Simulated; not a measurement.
# Dy2In4Pd2, PBE: a self-consistent calculation at fixed positions

Program: an electronic-structure code (development build), plane waves with its own PAW datasets. The cell is a known structure type with other elements put in, then strained and with its atoms displaced. It was generated, and needn't be a real material.

## Input

Lengths are in Å, energies in eV and positions fractional. Keys for the starting density, mixing and convergence are left out.

```yaml
crystal:
  lattice:
    - [4.245736, 0.01075, -0.017693]
    - [2.110485, -4.859169, 0.027086]
    - [0.031836, 0.056129, -7.711541]
  atoms:
    - { symbol: Dy, position: [0.074354, 0.862201, 0.751014] }
    - { symbol: Dy, position: [0.950594, 0.127156, 0.233888] }
    - { symbol: In, position: [0.289434, 0.275314, 0.945508] }
    - { symbol: In, position: [0.629085, 0.705479, 0.438796] }
    - { symbol: In, position: [0.641575, 0.68015, 0.042781] }
    - { symbol: In, position: [0.340255, 0.276754, 0.541584] }
    - { symbol: Pd, position: [0.8104, 0.406078, 0.751765] }
    - { symbol: Pd, position: [0.257527, 0.559437, 0.231485] }
kpoints:
  mp_grid: { grid: [5, 4, 3], shift: [0.5, 0.0, 0.0] }
magnetization:
  spin_polarized: false
scf:
  occupations: { method: fermi_dirac }
  lower_state_search: "off"
hamiltonian:
  pseudopotentials: { kind: paw }
  xc: pbe
basis:
  ecutwfc: 420
```

## Result

- Free energy: -57543.6411 eV per cell, -7192.9551 eV per atom (its zero depends on the PAW datasets)
- Energy extrapolated to zero smearing: -57542.8453 eV per cell
- Valence electrons: 128
- k-points at the start of the run: 31
- Spin: not polarised

Electrons near each atom are the smooth valence density's integral over a sphere (radii in Å: Dy 1.40, In 1.40, Pd 1.40). The spheres may overlap, only waves up to 11 Å⁻¹ are summed, and the values aren't ionic charges.

| Atom | Electrons |
|---|---|
| Dy 1 | 18.02 |
| Dy 2 | 18.04 |
| In 3 | 11.85 |
| In 4 | 11.67 |
| In 5 | 11.83 |
| In 6 | 11.67 |
| Pd 7 | 17.68 |
| Pd 8 | 17.66 |

Long-wave Fourier components of the smooth valence density, as its integral over the cell times exp(-iG·r), in electrons:

| h k l | d, Å | Re | Im |
|---|---|---|---|
| 0 0 1 | 7.711 | 4.26 | -0.35 |
| 0 1 0 | 4.864 | -15.3 | -3.28 |
| 0 1 -1 | 4.141 | -3.69 | -2.27 |
| 0 1 1 | 4.087 | -0.07 | 1.30 |
| 1 0 0 | 3.898 | 12.5 | -6.03 |
| 1 1 0 | 3.884 | 11.3 | -8.55 |
| 0 0 2 | 3.855 | -27.0 | -2.76 |
| 1 0 1 | 3.498 | -1.56 | 5.27 |
| 1 1 1 | 3.471 | 6.24 | -5.97 |
| 1 1 -1 | 3.466 | -3.96 | 1.28 |
| 1 0 -1 | 3.460 | 9.79 | -7.57 |
| 0 1 -2 | 3.043 | -1.48 | -0.23 |
| 0 1 2 | 3.000 | -4.24 | 1.16 |
| 1 0 2 | 2.760 | -38.5 | -2.00 |

This state isn't known to be the ground state.
